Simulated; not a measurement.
# Mn2Cu2Rb2, PBE: a self-consistent calculation at fixed positions

Program: an electronic-structure code (development build), plane waves with its own PAW datasets. The cell is a known structure type with other elements put in, at an estimated volume. It was generated, and needn't be a real material.

## Input

Lengths are in Å, energies in eV and positions fractional. Keys for the starting density, mixing and convergence are left out.

```yaml
crystal:
  lattice:
    - [4.151545, 0.0, 0.0]
    - [0.0, 4.151545, 0.0]
    - [0.0, 0.0, 7.741571]
  atoms:
    - { symbol: Mn, position: [0.0, 0.0, 0.0] }
    - { symbol: Mn, position: [0.5, 0.5, 0.0] }
    - { symbol: Cu, position: [0.0, 0.5, 0.1764] }
    - { symbol: Cu, position: [0.5, 0.0, 0.8236] }
    - { symbol: Rb, position: [0.0, 0.5, 0.6414] }
    - { symbol: Rb, position: [0.5, 0.0, 0.3586] }
kpoints:
  mp_grid: { grid: [4, 4, 3], shift: [0.0, 0.0, 0.0] }
magnetization:
  spin_polarized: false
scf:
  occupations: { method: fermi_dirac, width: 0.0579 }
  lower_state_search: "off"
hamiltonian:
  pseudopotentials: { kind: paw }
  xc: pbe
basis:
  ecutwfc: 420
```

## Result

- Free energy: -27576.4328 eV per cell, -4596.0721 eV per atom (its zero depends on the PAW datasets)
- Energy extrapolated to zero smearing: -27576.3682 eV per cell
- Valence electrons: 86
- k-points at the start of the run: 12
- Spin: not polarised

Electrons near each atom are the smooth valence density's integral over a sphere (radii in Å: Mn 1.40, Cu 1.40, Rb 1.40). The spheres may overlap, only waves up to 11 Å⁻¹ are summed, and the values aren't ionic charges.

| Atom | Electrons |
|---|---|
| Mn 1 | 14.33 |
| Mn 2 | 14.33 |
| Cu 3 | 18.57 |
| Cu 4 | 18.57 |
| Rb 5 | 7.52 |
| Rb 6 | 7.52 |

Long-wave Fourier components of the smooth valence density, as its integral over the cell times exp(-iG·r), in electrons:

| h k l | d, Å | Re | Im |
|---|---|---|---|
| 0 0 1 | 7.742 | 34.7 | 0.00 |
| 0 0 2 | 3.871 | 1.93 | 0.00 |
| 0 1 1 | 3.659 | 0.00 | 20.2 |
| 0 1 -1 | 3.659 | 0.00 | -20.2 |
| 1 0 1 | 3.659 | 0.00 | -20.2 |
| 1 0 -1 | 3.659 | 0.00 | 20.2 |
| 1 1 0 | 2.936 | -16.4 | 0.00 |
| 1 -1 0 | 2.936 | -16.4 | 0.00 |
| 0 1 2 | 2.831 | 0.00 | 30.1 |
| 0 1 -2 | 2.831 | 0.00 | -30.1 |
| 1 0 2 | 2.831 | 0.00 | -30.1 |
| 1 0 -2 | 2.831 | 0.00 | 30.1 |
| 1 1 1 | 2.745 | 11.8 | 0.00 |
| 1 1 -1 | 2.745 | 11.8 | 0.00 |

This state isn't known to be the ground state.
